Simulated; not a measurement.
# NaBa2ReO6, a composed functional: a self-consistent calculation at fixed positions

Program: an electronic-structure code (development build), plane waves with its own PAW datasets. The cell is strained, with displaced atoms. It was generated, and needn't be a real material.

## Input

Lengths are in Å, energies in eV and positions fractional. Keys for the starting density, mixing and convergence are left out.

```yaml
crystal:
  lattice:
    - [0.065415, 4.047327, 4.06994]
    - [4.059411, 0.008896, 4.126459]
    - [4.023982, 4.068416, 0.044325]
  atoms:
    - { symbol: Na, position: [0.477915, 0.501999, 0.534931] }
    - { symbol: Ba, position: [0.270189, 0.232989, 0.242539] }
    - { symbol: Ba, position: [0.747066, 0.736163, 0.746731] }
    - { symbol: Re, position: [0.014437, 0.996979, 0.998646] }
    - { symbol: O, position: [0.766685, 0.200036, 0.238413] }
    - { symbol: O, position: [0.220068, 0.772284, 0.215277] }
    - { symbol: O, position: [0.227531, 0.75811, 0.777546] }
    - { symbol: O, position: [0.790964, 0.218642, 0.744072] }
    - { symbol: O, position: [0.216542, 0.221124, 0.788389] }
    - { symbol: O, position: [0.779682, 0.763483, 0.233416] }
kpoints:
  mp_grid: { grid: [4, 4, 4], shift: [0.5, 0.5, 0.5] }
magnetization:
  spin_polarized: false
scf:
  occupations: { method: methfessel_paxton, width: 0.0349 }
  lower_state_search: "off"
hamiltonian:
  pseudopotentials: { kind: paw }
  xc:
    exchange: { pbe: { weight: 1.0, kappa: 0.894, mu: 0.201 } }
    correlation: lda
basis:
  ecutwfc: 420
```

## Result

- Free energy: -27871.7553 eV per cell, -2787.1755 eV per atom (its zero depends on the PAW datasets)
- Energy extrapolated to zero smearing: -27871.7553 eV per cell
- Valence electrons: 80
- k-points at the start of the run: 32
- Spin: not polarised

Electrons near each atom are the smooth valence density's integral over a sphere (radii in Å: Na 1.40, Ba 1.40, Re 1.40, O 0.95). The spheres may overlap, only waves up to 11 Å⁻¹ are summed, and the values aren't ionic charges.

| Atom | Electrons |
|---|---|
| Na 1 | 8.87 |
| Ba 2 | 7.42 |
| Ba 3 | 7.42 |
| Re 4 | 16.01 |
| O 5 | 5.86 |
| O 6 | 5.94 |
| O 7 | 5.84 |
| O 8 | 5.77 |
| O 9 | 5.91 |
| O 10 | 5.79 |

Long-wave Fourier components of the smooth valence density, as its integral over the cell times exp(-iG·r), in electrons:

| h k l | d, Å | Re | Im |
|---|---|---|---|
| 1 1 1 | 4.718 | 9.21 | 0.67 |
| 0 1 0 | 4.703 | 8.69 | 0.73 |
| 0 0 1 | 4.649 | 7.79 | 1.74 |
| 1 0 0 | 4.616 | 8.28 | -1.88 |
| 1 1 0 | 4.075 | 17.9 | 0.65 |
| 1 0 1 | 4.053 | 18.0 | -3.08 |
| 0 1 1 | 4.008 | 17.7 | -2.18 |
| 1 2 1 | 2.894 | 12.7 | -0.84 |
| 0 1 -1 | 2.878 | 12.2 | 3.31 |
| 2 1 1 | 2.869 | 12.6 | -0.43 |
| 1 1 2 | 2.861 | 12.1 | -4.98 |
| 1 -1 0 | 2.839 | 12.4 | 0.38 |
| 1 0 -1 | 2.822 | 11.6 | -1.65 |
| 1 2 0 | 2.470 | -0.30 | -0.87 |

This state isn't known to be the ground state.
